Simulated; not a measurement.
# Br8Hf2, a composed functional: a self-consistent calculation at fixed positions

Program: an electronic-structure code (development build), plane waves with its own PAW datasets. The cell is a known structure type with other elements put in, at an estimated volume. It was generated, and needn't be a real material.

## Input

Lengths are in Å, energies in eV and positions fractional. Keys for the starting density, mixing and convergence are left out.

```yaml
crystal:
  lattice:
    - [-4.40239, 4.40239, 3.969835]
    - [4.40239, -4.40239, 3.969835]
    - [4.40239, 4.40239, -3.969835]
  atoms:
    - { symbol: Br, position: [0.361, 0.804, 0.557] }
    - { symbol: Br, position: [0.804, 0.747, 0.443] }
    - { symbol: Br, position: [0.747, 0.804, 0.943] }
    - { symbol: Br, position: [0.804, 0.361, 0.057] }
    - { symbol: Br, position: [0.639, 0.196, 0.443] }
    - { symbol: Br, position: [0.196, 0.639, 0.943] }
    - { symbol: Br, position: [0.253, 0.196, 0.057] }
    - { symbol: Br, position: [0.196, 0.253, 0.557] }
    - { symbol: Hf, position: [0.125, 0.875, 0.25] }
    - { symbol: Hf, position: [0.875, 0.125, 0.75] }
kpoints:
  mp_grid: { grid: [2, 2, 2], shift: [0, 0, 0] }
magnetization:
  spin_polarized: false
scf:
  occupations: { method: fermi_dirac }
hamiltonian:
  pseudopotentials: { kind: paw }
  xc:
    exchange: pbe
    correlation: pbe
    exx: [{ coeff: 0.347, omega: 0.497 }, { coeff: 0.083 }]
basis:
  ecutwfc: 420
```

## Result

The hybrid ran on the mesh above. Its free energy and density were then corrected to a 3×3×3 mesh, by adding the change that a PBE run showed between the two meshes.

- Free energy: -53739.4428 eV per cell, -5373.9443 eV per atom (its zero depends on the PAW datasets)
- Valence electrons: 108
- k-points at the start of the run: 4
- Spin: not polarised

Electrons near each atom are the smooth valence density's integral over a sphere (radii in Å: Br 1.40, Hf 1.40). The spheres may overlap, only waves up to 11 Å⁻¹ are summed, and the values aren't ionic charges.

| Atom | Electrons |
|---|---|
| Br 1 | 6.07 |
| Br 2 | 6.07 |
| Br 3 | 6.07 |
| Br 4 | 6.07 |
| Br 5 | 6.07 |
| Br 6 | 6.07 |
| Br 7 | 6.07 |
| Br 8 | 6.07 |
| Hf 9 | 23.40 |
| Hf 10 | 23.40 |

Long-wave Fourier components of the smooth valence density, as the integral over the cell of the density times exp(-iG·r), in electrons:

| h k l | d, Å | Re | Im |
|---|---|---|---|
| 0 1 0 | 5.896 | 32.0 | 0.00 |
| 0 1 -1 | 5.896 | -32.0 | 0.00 |
| 1 0 0 | 5.896 | 32.0 | 0.00 |
| 1 0 -1 | 5.896 | 32.0 | 0.00 |
| 1 -1 1 | 4.402 | -45.5 | 0.00 |
| 1 -1 -1 | 4.402 | 45.5 | 0.00 |
| 0 1 1 | 3.528 | 18.0 | 0.00 |
| 0 1 -2 | 3.528 | -18.0 | 0.00 |
| 1 0 1 | 3.528 | -18.0 | 0.00 |
| 1 0 -2 | 3.528 | -18.0 | 0.00 |
| 1 -2 0 | 3.528 | -18.0 | 0.00 |
| 1 -2 1 | 3.528 | -18.0 | 0.00 |
| 2 -1 0 | 3.528 | -18.0 | 0.00 |
| 2 -1 -1 | 3.528 | 18.0 | 0.00 |

This state isn't known to be the ground state.
